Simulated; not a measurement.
# TiC, a composed functional: a self-consistent calculation at fixed positions

Program: an electronic-structure code (development build), plane waves with its own PAW datasets. The cell is strained, with displaced atoms. It was generated, and needn't be a real material.

## Input

Lengths are in Å, energies in eV and positions fractional. Keys for the starting density, mixing and convergence are left out.

```yaml
crystal:
  lattice:
    - [0.047411, 2.074095, 2.10906]
    - [2.223983, -0.055123, 2.211594]
    - [2.196626, 2.149272, -0.027766]
  atoms:
    - { symbol: Ti, position: [0.963337, 0.982239, 0.042486] }
    - { symbol: C, position: [0.525557, 0.511784, 0.475165] }
kpoints:
  mp_grid: { grid: [5, 4, 4], shift: [0, 0, 0] }
magnetization:
  spin_polarized: false
scf:
  occupations: { method: gaussian, width: 0.2988 }
hamiltonian:
  pseudopotentials: { kind: paw }
  xc:
    exchange: pbe
    correlation: pbe
    exx: { coeff: 0.197, omega: 0.158 }
basis:
  ecutwfc: 420
```

## Result

The hybrid ran on the mesh above. Its free energy and density were then corrected to a 7×7×7 mesh, by adding the change that a PBE run showed between the two meshes.

- Free energy: -2751.7297 eV per cell, -1375.8648 eV per atom (its zero depends on the PAW datasets)
- Valence electrons: 16
- k-points at the start of the run: 42
- Spin: not polarised

Electrons near each atom are the smooth valence density's integral over a sphere (radii in Å: Ti 1.40, C 1.06). The spheres may overlap, only waves up to 11 Å⁻¹ are summed, and the values aren't ionic charges.

| Atom | Electrons |
|---|---|
| Ti 1 | 11.55 |
| C 2 | 3.97 |

Long-wave Fourier components of the smooth valence density, as its integral over the cell times exp(-iG·r), in electrons:

| h k l | d, Å | Re | Im |
|---|---|---|---|
| 0 1 0 | 2.572 | 4.28 | 0.87 |
| 0 0 1 | 2.530 | 4.06 | -1.98 |
| 1 1 1 | 2.485 | 4.20 | 0.62 |
| 1 0 0 | 2.414 | 3.98 | 1.67 |
| 0 1 1 | 2.186 | 6.77 | -0.68 |
| 1 1 0 | 2.170 | 6.37 | 1.37 |
| 1 0 1 | 2.136 | 6.60 | -0.19 |
| 0 1 -1 | 1.571 | 3.51 | 1.05 |
| 1 2 1 | 1.567 | 3.67 | 0.50 |
| 1 1 2 | 1.536 | 3.53 | -0.55 |
| 1 -1 0 | 1.520 | 3.48 | 0.32 |
| 1 0 -1 | 1.514 | 3.09 | 1.27 |
| 2 1 1 | 1.478 | 3.12 | 0.75 |
| 1 2 0 | 1.342 | 1.91 | 1.08 |

This state isn't known to be the ground state.
